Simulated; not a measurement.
# ZnAl2Se4, HSE06: a self-consistent calculation at fixed positions

Program: an electronic-structure code (development build), plane waves with its own PAW datasets. The cell is strained, with displaced atoms. It was generated, and needn't be a real material.

## Input

Lengths are in Å, energies in eV and positions fractional. Keys for the starting density, mixing and convergence are left out.

```yaml
crystal:
  lattice:
    - [0.0325, 5.588873, 0.00481]
    - [5.667686, 0.0325, 0.092005]
    - [2.758974, 2.805923, -5.239381]
  atoms:
    - { symbol: Zn, position: [0.020876, 0.03091, 0.988674] }
    - { symbol: Al, position: [0.786667, 0.264186, 0.522481] }
    - { symbol: Se, position: [0.393626, 0.371319, 0.745413] }
    - { symbol: Se, position: [0.611733, 0.134002, 0.257093] }
    - { symbol: Se, position: [0.895009, 0.850167, 0.735688] }
    - { symbol: Se, position: [0.139858, 0.619858, 0.250929] }
    - { symbol: Al, position: [0.505959, 0.44898, 0.02631] }
kpoints:
  mp_grid: { grid: [3, 2, 2], shift: [0, 0, 0] }
magnetization:
  spin_polarized: false
scf:
  occupations: { method: cold, width: 0.151 }
hamiltonian:
  pseudopotentials: { kind: paw }
  xc: hse06
total_charge: 2
basis:
  ecutwfc: 420
```

## Result

The hybrid ran on the mesh above. Its free energy and density were then corrected to a 4×4×4 mesh, by adding the change that a PBE run showed between the two meshes.

- Free energy: -26292.3687 eV per cell, -3756.0527 eV per atom (its zero depends on the PAW datasets)
- Valence electrons: 80
- k-points at the start of the run: 8
- Spin: not polarised

Electrons near each atom are the smooth valence density's integral over a sphere (radii in Å: Zn 1.40, Al 1.40, Se 1.40). The spheres may overlap, only waves up to 11 Å⁻¹ are summed, and the values aren't ionic charges.

| Atom | Electrons |
|---|---|
| Zn 1 | 11.17 |
| Al 2 | 2.17 |
| Se 3 | 15.07 |
| Se 4 | 15.05 |
| Se 5 | 14.79 |
| Se 6 | 14.92 |
| Al 7 | 2.43 |

Long-wave Fourier components of the smooth valence density, as its integral over the cell times exp(-iG·r), in electrons:

| h k l | d, Å | Re | Im |
|---|---|---|---|
| 0 0 1 | 5.286 | 8.01 | 0.66 |
| 0 1 0 | 5.064 | 6.21 | -3.73 |
| 1 0 0 | 4.944 | 7.18 | -1.63 |
| 1 0 1 | 4.938 | 6.48 | -0.81 |
| 0 1 1 | 4.925 | 6.23 | -0.95 |
| 1 1 1 | 4.002 | 9.37 | -3.52 |
| 1 -1 0 | 3.956 | 8.97 | -5.09 |
| 1 1 0 | 3.229 | 10.5 | 42.6 |
| 1 -1 1 | 3.201 | 13.4 | 45.4 |
| 1 1 2 | 3.153 | 9.88 | -46.5 |
| 1 -1 -1 | 3.134 | 4.40 | -43.7 |
| 0 1 -1 | 3.038 | 8.69 | -1.96 |
| 1 0 -1 | 2.983 | 8.70 | -4.12 |
| 1 0 2 | 2.979 | 10.0 | 0.53 |

This state isn't known to be the ground state.
